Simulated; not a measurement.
# Pd4Sb4S4, r2SCAN: a self-consistent calculation at fixed positions

Program: an electronic-structure code (development build), plane waves with its own PAW datasets. The cell is a known structure type with other elements put in, then strained and with its atoms displaced. It was generated, and needn't be a real material.

## Input

Lengths are in Å, energies in eV and positions fractional. Keys for the starting density, mixing and convergence are left out.

```yaml
crystal:
  lattice:
    - [5.911214, -0.060636, -0.033224]
    - [-0.060636, 6.040982, 0.113496]
    - [-0.033224, 0.113496, 6.001277]
  atoms:
    - { symbol: Pd, position: [0.97093, 0.969538, 0.958313] }
    - { symbol: Pd, position: [0.541581, 0.022786, 0.43709] }
    - { symbol: Pd, position: [0.465989, 0.521398, 0.072465] }
    - { symbol: Pd, position: [0.056995, 0.443227, 0.533206] }
    - { symbol: Sb, position: [0.40559, 0.116546, 0.891526] }
    - { symbol: Sb, position: [0.116565, 0.882797, 0.364968] }
    - { symbol: Sb, position: [0.873397, 0.37395, 0.139636] }
    - { symbol: Sb, position: [0.641997, 0.615545, 0.632792] }
    - { symbol: S, position: [0.350975, 0.37369, 0.372754] }
    - { symbol: S, position: [0.091551, 0.626244, 0.872705] }
    - { symbol: S, position: [0.904794, 0.097865, 0.601171] }
    - { symbol: S, position: [0.589226, 0.884574, 0.104736] }
kpoints:
  mp_grid: { grid: [3, 3, 3], shift: [0.0, 0.5, 0.0] }
magnetization:
  spin_polarized: false
scf:
  occupations: { method: fermi_dirac, width: 0.0585 }
  lower_state_search: "off"
hamiltonian:
  pseudopotentials: { kind: paw }
  xc: r2scan
basis:
  ecutwfc: 500
```

## Result

- Free energy: -57562.7880 eV per cell, -4796.8990 eV per atom (its zero depends on the PAW datasets)
- Energy extrapolated to zero smearing: -57562.7623 eV per cell
- Valence electrons: 156
- k-points at the start of the run: 14
- Spin: not polarised

Electrons near each atom are the smooth valence density's integral over a sphere (radii in Å: Pd 1.40, Sb 1.40, S 1.32). The spheres may overlap, only waves up to 11 Å⁻¹ are summed, and the values aren't ionic charges.

| Atom | Electrons |
|---|---|
| Pd 1 | 17.70 |
| Pd 2 | 17.66 |
| Pd 3 | 17.82 |
| Pd 4 | 17.96 |
| Sb 5 | 13.33 |
| Sb 6 | 13.22 |
| Sb 7 | 13.14 |
| Sb 8 | 13.03 |
| S 9 | 6.04 |
| S 10 | 5.57 |
| S 11 | 5.76 |
| S 12 | 5.93 |

Long-wave Fourier components of the smooth valence density, as its integral over the cell times exp(-iG·r), in electrons:

| h k l | d, Å | Re | Im |
|---|---|---|---|
| 0 1 0 | 6.037 | 1.92 | -2.84 |
| 0 0 1 | 5.998 | 0.40 | -7.70 |
| 1 0 0 | 5.910 | 0.48 | 0.15 |
| 0 1 1 | 4.337 | 0.25 | -1.18 |
| 1 -1 0 | 4.266 | 1.38 | -0.77 |
| 1 0 -1 | 4.232 | -1.30 | -1.51 |
| 1 0 1 | 4.188 | -5.76 | 3.89 |
| 1 1 0 | 4.182 | -1.46 | -1.62 |
| 0 1 -1 | 4.177 | 4.11 | -2.45 |
| 1 -1 -1 | 3.534 | 22.0 | -16.8 |
| 1 1 1 | 3.460 | 27.7 | -9.21 |
| 1 -1 1 | 3.422 | 24.8 | 3.66 |
| 1 1 -1 | 3.401 | 27.8 | 12.6 |
| 0 2 0 | 3.018 | 46.2 | 5.85 |

This state isn't known to be the ground state.
